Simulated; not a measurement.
# In2ZnTe4, a composed functional: a self-consistent calculation at fixed positions

Program: an electronic-structure code (development build), plane waves with its own PAW datasets. The cell is a known structure type with other elements put in, at an estimated volume, with no exact symmetry. It was generated, and needn't be a real material.

## Input

Lengths are in Å, energies in eV and positions fractional. Keys for the starting density, mixing and convergence are left out.

```yaml
crystal:
  lattice:
    - [-0.01100431, 6.07622286, -0.00624666]
    - [6.0716374, -0.01100431, -0.00042102]
    - [3.03074553, 3.03897089, -6.18831031]
  atoms:
    - { symbol: In, position: [0.483508, 0.477214, 0.999512] }
    - { symbol: Zn, position: [0.011913, 0.98903, 0.998325] }
    - { symbol: In, position: [0.731679, 0.252927, 0.512592] }
    - { symbol: Te, position: [0.383923, 0.395803, 0.747662] }
    - { symbol: Te, position: [0.615551, 0.108477, 0.262578] }
    - { symbol: Te, position: [0.884322, 0.889965, 0.742057] }
    - { symbol: Te, position: [0.124226, 0.61609, 0.247374] }
kpoints:
  mp_grid: { grid: [4, 4, 3], shift: [0.0, 0.0, 0.0] }
magnetization:
  spin_polarized: false
scf:
  occupations: { method: fermi_dirac }
  lower_state_search: "off"
hamiltonian:
  pseudopotentials: { kind: paw }
  xc: { exchange: { rpbe: 0.58, rpw86: 0.42 }, correlation: pbe }
basis:
  ecutwfc: 420
```

## Result

- Free energy: -42608.2687 eV per cell, -6086.8955 eV per atom (its zero depends on the PAW datasets)
- Energy extrapolated to zero smearing: -42608.2685 eV per cell
- Valence electrons: 102
- k-points at the start of the run: 26
- Spin: not polarised

Electrons near each atom are the smooth valence density's integral over a sphere (radii in Å: In 1.40, Zn 1.40, Te 1.40). The spheres may overlap, only waves up to 11 Å⁻¹ are summed, and the values aren't ionic charges.

| Atom | Electrons |
|---|---|
| In 1 | 11.72 |
| Zn 2 | 11.20 |
| In 3 | 11.71 |
| Te 4 | 14.36 |
| Te 5 | 14.20 |
| Te 6 | 14.22 |
| Te 7 | 14.27 |

Long-wave Fourier components of the smooth valence density, as its integral over the cell times exp(-iG·r), in electrons:

| h k l | d, Å | Re | Im |
|---|---|---|---|
| 0 0 1 | 6.185 | 9.05 | 1.02 |
| 1 0 1 | 5.458 | 0.35 | -13.0 |
| 0 1 1 | 5.451 | -0.23 | 9.63 |
| 0 1 0 | 5.450 | -0.10 | -10.5 |
| 1 0 0 | 5.449 | -1.77 | 8.09 |
| 1 -1 0 | 4.303 | 9.64 | -0.59 |
| 1 1 1 | 4.287 | 9.53 | 7.48 |
| 1 -1 1 | 3.534 | 26.0 | 41.7 |
| 1 -1 -1 | 3.530 | 26.1 | -42.7 |
| 1 1 2 | 3.526 | 24.7 | -40.9 |
| 1 1 0 | 3.521 | 27.2 | 45.1 |
| 1 0 2 | 3.415 | 0.54 | 5.33 |
| 0 1 2 | 3.411 | 1.07 | -8.26 |
| 0 1 -1 | 3.411 | -0.98 | 8.49 |

This state isn't known to be the ground state.
